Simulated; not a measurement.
# Pd5I2Al, r2SCAN: a self-consistent calculation at fixed positions

Program: an electronic-structure code (development build), plane waves with its own PAW datasets. The cell matches entry 1527794 of the Crystallography Open Database, at 1.017 times its volume per atom.

## Input

Lengths are in Å, energies in eV and positions fractional. Keys for the starting density, mixing and convergence are left out.

```yaml
crystal:
  lattice:
    - [0.0, 4.074994, 0.0]
    - [4.074994, 0.0, 0.0]
    - [2.037497, 2.037497, -9.834997]
  atoms:
    - { symbol: Pd, position: [0.0, 0.0, 0.0] }
    - { symbol: I, position: [0.18277, 0.18277, 0.63446] }
    - { symbol: I, position: [0.81723, 0.81723, 0.36554] }
    - { symbol: Pd, position: [0.58894, 0.08894, 0.82212] }
    - { symbol: Pd, position: [0.08894, 0.58894, 0.82212] }
    - { symbol: Pd, position: [0.41106, 0.91106, 0.17788] }
    - { symbol: Pd, position: [0.91106, 0.41106, 0.17788] }
    - { symbol: Al, position: [0.5, 0.5, 0.0] }
kpoints:
  mp_grid: { grid: [5, 5, 2], shift: [0.5, 0.5, 0.0] }
magnetization:
  spin_polarized: false
scf:
  occupations: { method: methfessel_paxton, width: 0.0615 }
  lower_state_search: "off"
hamiltonian:
  pseudopotentials: { kind: paw }
  xc: r2scan
total_charge: -2
basis:
  ecutwfc: 500
```

## Result

- Free energy: -50501.2807 eV per cell, -6312.6601 eV per atom (its zero depends on the PAW datasets)
- Energy extrapolated to zero smearing: -50501.2807 eV per cell
- Valence electrons: 129
- k-points at the start of the run: 18
- Spin: not polarised

Electrons near each atom are the smooth valence density's integral over a sphere (radii in Å: Pd 1.40, I 1.40, Al 1.40). The spheres may overlap, only waves up to 11 Å⁻¹ are summed, and the values aren't ionic charges.

| Atom | Electrons |
|---|---|
| Pd 1 | 17.63 |
| I 2 | 15.33 |
| I 3 | 15.33 |
| Pd 4 | 17.57 |
| Pd 5 | 17.57 |
| Pd 6 | 17.57 |
| Pd 7 | 17.57 |
| Al 8 | 2.30 |

Long-wave Fourier components of the smooth valence density, as its integral over the cell times exp(-iG·r), in electrons:

| h k l | d, Å | Re | Im |
|---|---|---|---|
| 0 0 1 | 9.835 | 28.7 | 0.00 |
| 0 0 2 | 4.918 | -23.8 | 0.00 |
| 0 1 0 | 3.990 | 22.9 | 0.00 |
| 0 1 1 | 3.990 | 22.9 | 0.00 |
| 1 0 0 | 3.990 | 22.9 | 0.00 |
| 1 0 1 | 3.990 | 22.9 | 0.00 |
| 0 1 2 | 3.461 | -9.42 | 0.00 |
| 0 1 -1 | 3.461 | -9.42 | 0.00 |
| 1 0 2 | 3.461 | -9.42 | 0.00 |
| 1 0 -1 | 3.461 | -9.42 | 0.00 |
| 0 0 3 | 3.278 | -17.9 | 0.00 |
| 1 1 1 | 2.881 | -14.2 | 0.00 |
| 1 -1 0 | 2.881 | -14.2 | 0.00 |
| 0 1 3 | 2.830 | 27.4 | 0.00 |

This state isn't known to be the ground state.
